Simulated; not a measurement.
# W2Cu2O8, PBE +U: a self-consistent calculation at fixed positions

Program: an electronic-structure code (development build), plane waves with its own PAW datasets. The cell matches entry 4000809 of the Crystallography Open Database, at 1.028 times its volume per atom.

## Input

Lengths are in Å, energies in eV and positions fractional. Keys for the starting density, mixing and convergence are left out.

```yaml
crystal:
  lattice:
    - [4.75228446, 0.0, 0.0]
    - [0.73780528, 5.84858036, 0.0]
    - [-0.21245982, -0.12668048, 4.9237321]
  atoms:
    - { symbol: W, position: [0.02117, 0.17347, 0.25421], spin: 1.0 }
    - { symbol: W, position: [0.97883, 0.82653, 0.74579], spin: -1.0 }
    - { symbol: Cu, position: [0.4953, 0.6601, 0.2453], spin: 1.0 }
    - { symbol: Cu, position: [0.5047, 0.3399, 0.7547], spin: -1.0 }
    - { symbol: O, position: [0.249, 0.3519, 0.4239], spin: 0.0 }
    - { symbol: O, position: [0.751, 0.6481, 0.5761], spin: 0.0 }
    - { symbol: O, position: [0.2162, 0.8811, 0.4276], spin: 0.0 }
    - { symbol: O, position: [0.7838, 0.1189, 0.5724], spin: 0.0 }
    - { symbol: O, position: [0.7362, 0.3801, 0.097], spin: 0.0 }
    - { symbol: O, position: [0.2638, 0.6199, 0.903], spin: 0.0 }
    - { symbol: O, position: [0.779, 0.9073, 0.0502], spin: 0.0 }
    - { symbol: O, position: [0.221, 0.0927, 0.9498], spin: 0.0 }
kpoints:
  mp_grid: { grid: [4, 3, 4], shift: [0.0, 0.5, 0.0] }
magnetization:
  spin_polarized: true
scf:
  occupations: { method: fermi_dirac }
hamiltonian:
  pseudopotentials: { kind: paw }
  xc: pbe
  hubbard:
    projectors: all-electron-ortho-atomic
    sites: [{ species: Cu, l: d, u: 7.04, j: 0.52 }]
basis:
  ecutwfc: 420
```

## Result

- Free energy: -38556.6575 eV per cell, -3213.0548 eV per atom (its zero depends on the PAW datasets)
- Energy extrapolated to zero smearing: -38556.6574 eV per cell
- Valence electrons: 114
- k-points at the start of the run: 26
- Spin: collinear
- Total spin moment of the cell: about 0.0 μB

Electrons near each atom are the smooth valence density's integral over a sphere (radii in Å: W 1.40, Cu 1.40, O 0.95). The spheres may overlap, only waves up to 11 Å⁻¹ are summed, and the values aren't ionic charges. The spin moments are the program's own, from other spheres that don't overlap.

| Atom | Electrons | Spin moment, μB |
|---|---|---|
| W 1 | 13.53 | 0.00 |
| W 2 | 13.53 | 0.00 |
| Cu 3 | 18.69 | 0.71 |
| Cu 4 | 18.69 | -0.71 |
| O 5 | 5.78 | -0.04 |
| O 6 | 5.78 | 0.04 |
| O 7 | 5.76 | 0.04 |
| O 8 | 5.76 | -0.04 |
| O 9 | 5.76 | -0.01 |
| O 10 | 5.76 | 0.01 |
| O 11 | 5.75 | 0.00 |
| O 12 | 5.75 | 0.00 |

Long-wave Fourier components of the smooth valence density, as its integral over the cell times exp(-iG·r), in electrons:

| h k l | d, Å | Re | Im |
|---|---|---|---|
| 0 1 0 | 5.847 | -5.41 | 0.00 |
| 0 0 1 | 4.924 | 0.30 | 0.00 |
| 1 0 0 | 4.711 | -9.79 | 0.00 |
| 1 1 0 | 3.913 | 27.5 | 0.00 |
| 0 1 -1 | 3.815 | -8.01 | 0.00 |
| 0 1 1 | 3.719 | 8.02 | 0.00 |
| 1 0 -1 | 3.473 | 1.04 | 0.00 |
| 1 -1 0 | 3.465 | 28.4 | 0.00 |
| 1 0 1 | 3.339 | -5.34 | 0.00 |
| 1 1 -1 | 3.141 | 41.3 | 0.00 |
| 1 1 1 | 2.991 | -35.5 | 0.00 |
| 0 2 0 | 2.923 | -17.9 | 0.00 |
| 1 -1 -1 | 2.852 | -32.9 | 0.00 |
| 1 -1 1 | 2.815 | 31.4 | 0.00 |

This state isn't known to be the ground state.
